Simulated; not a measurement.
# Ge2Ho, PBE: a self-consistent calculation at fixed positions

Program: an electronic-structure code (development build), plane waves with its own PAW datasets. The cell is a known structure type with other elements put in, then strained and with its atoms displaced. It was generated, and needn't be a real material.

## Input

Lengths are in Å, energies in eV and positions fractional. Keys for the starting density, mixing and convergence are left out.

```yaml
crystal:
  lattice:
    - [3.787665, 0.01112, 0.002258]
    - [-1.884202, 3.286821, -0.019211]
    - [0.002624, -0.024264, 4.424923]
  atoms:
    - { symbol: Ge, position: [0.379789, 0.715727, 0.506018] }
    - { symbol: Ge, position: [0.712847, 0.3802, 0.522763] }
    - { symbol: Ho, position: [0.090459, 0.071718, 0.034507] }
kpoints:
  mp_grid: { grid: [6, 6, 4], shift: [0.0, 0.0, 0.5] }
magnetization:
  spin_polarized: false
scf:
  occupations: { method: fermi_dirac }
  lower_state_search: "off"
hamiltonian:
  pseudopotentials: { kind: paw }
  xc: pbe
basis:
  ecutwfc: 420
```

## Result

- Free energy: -19906.9836 eV per cell, -6635.6612 eV per atom (its zero depends on the PAW datasets)
- Energy extrapolated to zero smearing: -19906.6800 eV per cell
- Valence electrons: 49
- k-points at the start of the run: 72
- Spin: not polarised

Electrons near each atom are the smooth valence density's integral over a sphere (radii in Å: Ge 1.40, Ho 1.40). The spheres may overlap, only waves up to 11 Å⁻¹ are summed, and the values aren't ionic charges.

| Atom | Electrons |
|---|---|
| Ge 1 | 13.76 |
| Ge 2 | 13.76 |
| Ho 3 | 19.11 |

Long-wave Fourier components of the smooth valence density, as its integral over the cell times exp(-iG·r), in electrons:

| h k l | d, Å | Re | Im |
|---|---|---|---|
| 0 0 1 | 4.425 | -6.58 | -1.54 |
| 0 1 0 | 3.292 | 3.33 | -3.30 |
| 1 0 0 | 3.292 | 2.33 | -4.85 |
| 1 -1 0 | 3.275 | 3.97 | -1.81 |
| 0 1 -1 | 2.655 | 20.0 | -4.56 |
| 1 0 -1 | 2.647 | 21.2 | -6.22 |
| 1 -1 1 | 2.641 | 21.5 | -4.86 |
| 1 0 1 | 2.635 | 16.3 | -11.8 |
| 0 1 1 | 2.627 | 18.6 | -11.3 |
| 1 -1 -1 | 2.624 | 20.4 | 2.05 |
| 0 0 2 | 2.212 | 24.9 | -7.23 |
| 1 1 0 | 1.904 | 16.2 | -15.4 |
| 1 -2 0 | 1.894 | 21.6 | 7.14 |
| 2 -1 0 | 1.894 | 20.2 | -9.43 |

This state isn't known to be the ground state.
